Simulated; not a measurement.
# Bi2O4ISm, RPBE: a self-consistent calculation at fixed positions

Program: an electronic-structure code (development build), plane waves with its own PAW datasets. The cell is strained, with displaced atoms. It was generated, and needn't be a real material.

## Input

Lengths are in Å, energies in eV and positions fractional. Keys for the starting density, mixing and convergence are left out.

```yaml
crystal:
  lattice:
    - [3.931652, 0.006666, 0.010993]
    - [0.006666, 3.930823, 0.008051]
    - [0.026786, 0.019618, 9.56249]
  atoms:
    - { symbol: Bi, position: [0.514937, 0.483062, 0.730643] }
    - { symbol: Bi, position: [0.491926, 0.500282, 0.267627] }
    - { symbol: O, position: [0.497952, 0.997248, 0.85248] }
    - { symbol: O, position: [0.982805, 0.49632, 0.851829] }
    - { symbol: O, position: [0.505891, 0.024093, 0.146973] }
    - { symbol: O, position: [0.97512, 0.493563, 0.144435] }
    - { symbol: I, position: [0.00294, 0.006542, 0.504585] }
    - { symbol: Sm, position: [0.988362, 0.997197, 0.998633] }
kpoints:
  mp_grid: { grid: [5, 5, 2], shift: [0.0, 0.0, 0.0] }
magnetization:
  spin_polarized: false
scf:
  occupations: { method: fermi_dirac }
  lower_state_search: "off"
hamiltonian:
  pseudopotentials: { kind: paw }
  xc: rpbe
basis:
  ecutwfc: 420
```

## Result

- Free energy: -42877.6787 eV per cell, -5359.7098 eV per atom (its zero depends on the PAW datasets)
- Energy extrapolated to zero smearing: -42877.3419 eV per cell
- Valence electrons: 87
- k-points at the start of the run: 26
- Spin: not polarised

Electrons near each atom are the smooth valence density's integral over a sphere (radii in Å: Bi 1.40, O 0.95, I 1.40, Sm 1.40). The spheres may overlap, only waves up to 11 Å⁻¹ are summed, and the values aren't ionic charges.

| Atom | Electrons |
|---|---|
| Bi 1 | 12.70 |
| Bi 2 | 12.68 |
| O 3 | 5.67 |
| O 4 | 5.68 |
| O 5 | 5.67 |
| O 6 | 5.67 |
| I 7 | 15.15 |
| Sm 8 | 13.72 |

Long-wave Fourier components of the smooth valence density, as its integral over the cell times exp(-iG·r), in electrons:

| h k l | d, Å | Re | Im |
|---|---|---|---|
| 0 0 1 | 9.562 | 9.76 | 0.67 |
| 0 0 2 | 4.781 | -1.92 | -0.89 |
| 1 0 0 | 3.932 | 3.37 | 2.45 |
| 0 1 0 | 3.931 | 3.43 | -2.35 |
| 1 0 1 | 3.643 | -0.21 | 2.35 |
| 0 1 1 | 3.641 | 0.97 | 0.64 |
| 0 1 -1 | 3.630 | 0.43 | -0.29 |
| 1 0 -1 | 3.629 | 1.68 | 1.26 |
| 0 0 3 | 3.187 | -13.2 | 0.90 |
| 1 0 2 | 3.045 | 35.3 | -0.48 |
| 0 1 2 | 3.042 | 33.3 | 0.57 |
| 0 1 -2 | 3.030 | 35.3 | 0.93 |
| 1 0 -2 | 3.028 | 33.7 | 0.11 |
| 1 1 0 | 2.784 | 14.8 | -0.12 |

This state isn't known to be the ground state.
